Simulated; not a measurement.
# KYb2F7, a composed functional: a self-consistent calculation at fixed positions

Program: an electronic-structure code (development build), plane waves with its own PAW datasets. The cell is a slab in vacuum. It was generated, and needn't be a real material.

## Input

Lengths are in Å, energies in eV and positions fractional. Keys for the starting density, mixing and convergence are left out.

```yaml
crystal:
  lattice:
    - [6.282503, 0.0, 0.0]
    - [-0.003765, -4.085069, 0.0]
    - [0.0, 0.0, 13.718395]
  atoms:
    - { symbol: K, position: [0.810678, 0.492627, 0.175361], spin: 0.0 }
    - { symbol: Yb, position: [0.258548, 0.009126, 0.051433], spin: 1.0 }
    - { symbol: Yb, position: [0.375764, 0.993137, 0.30714], spin: 1.0 }
    - { symbol: F, position: [0.119504, 0.995387, 0.191091], spin: 0.0 }
    - { symbol: F, position: [0.506854, 0.004537, 0.151439], spin: 0.0 }
    - { symbol: F, position: [0.901314, 0.004554, 0.037885], spin: 0.0 }
    - { symbol: F, position: [0.711157, 0.997716, 0.310805], spin: 0.0 }
    - { symbol: F, position: [0.238685, 0.501509, 0.062232], spin: 0.0 }
    - { symbol: F, position: [0.407092, 0.485336, 0.30384], spin: 0.0 }
    - { symbol: F, position: [0.087427, 0.878946, 0.386993], spin: 0.0 }
kpoints:
  mp_grid: { grid: [3, 5, 1], shift: [0.5, 0.5, 0.0] }
magnetization:
  spin_polarized: true
scf:
  occupations: { method: fermi_dirac }
hamiltonian:
  pseudopotentials: { kind: paw }
  xc: { exchange: slater, correlation: lyp }
basis:
  ecutwfc: 420
```

## Result

- Free energy: -33923.2238 eV per cell, -3392.3224 eV per atom (its zero depends on the PAW datasets)
- Energy extrapolated to zero smearing: -33922.9999 eV per cell
- Valence electrons: 106
- k-points at the start of the run: 8
- Spin: collinear
- Total spin moment of the cell: about 2.0 μB

Electrons near each atom are the smooth valence density's integral over a sphere (radii in Å: K 1.40, Yb 1.40, F 0.96). The spheres may overlap, only waves up to 11 Å⁻¹ are summed, and the values aren't ionic charges. The spin moments are the program's own, from other spheres that don't overlap.

| Atom | Electrons | Spin moment, μB |
|---|---|---|
| K 1 | 7.80 | 0.00 |
| Yb 2 | 22.38 | 0.71 |
| Yb 3 | 22.27 | 0.89 |
| F 4 | 6.69 | 0.01 |
| F 5 | 6.70 | 0.01 |
| F 6 | 6.62 | 0.02 |
| F 7 | 6.62 | 0.11 |
| F 8 | 6.75 | 0.01 |
| F 9 | 6.74 | 0.02 |
| F 10 | 6.56 | 0.17 |

Long-wave Fourier components of the smooth valence density, as the integral over the cell of the density times exp(-iG·r), in electrons:

| h k l | d, Å | Re | Im |
|---|---|---|---|
| 0 0 1 | 13.718 | 27.2 | -71.1 |
| 0 0 2 | 6.859 | -9.09 | -8.39 |
| 1 0 0 | 6.282 | -10.4 | -36.6 |
| 1 0 1 | 5.712 | -12.5 | 0.38 |
| 1 0 -1 | 5.712 | 26.7 | -28.0 |
| 1 0 2 | 4.633 | 16.0 | -18.5 |
| 1 0 -2 | 4.633 | 20.3 | 0.05 |
| 0 0 3 | 4.573 | 31.9 | -14.4 |
| 0 1 0 | 4.085 | 48.4 | 3.15 |
| 0 1 1 | 3.915 | 13.3 | -35.1 |
| 0 1 -1 | 3.915 | 8.34 | 25.8 |
| 1 0 3 | 3.697 | -25.7 | -34.8 |
| 1 0 -3 | 3.697 | 3.41 | -9.71 |
| 0 1 2 | 3.510 | -5.23 | 1.53 |

This state isn't known to be the ground state.
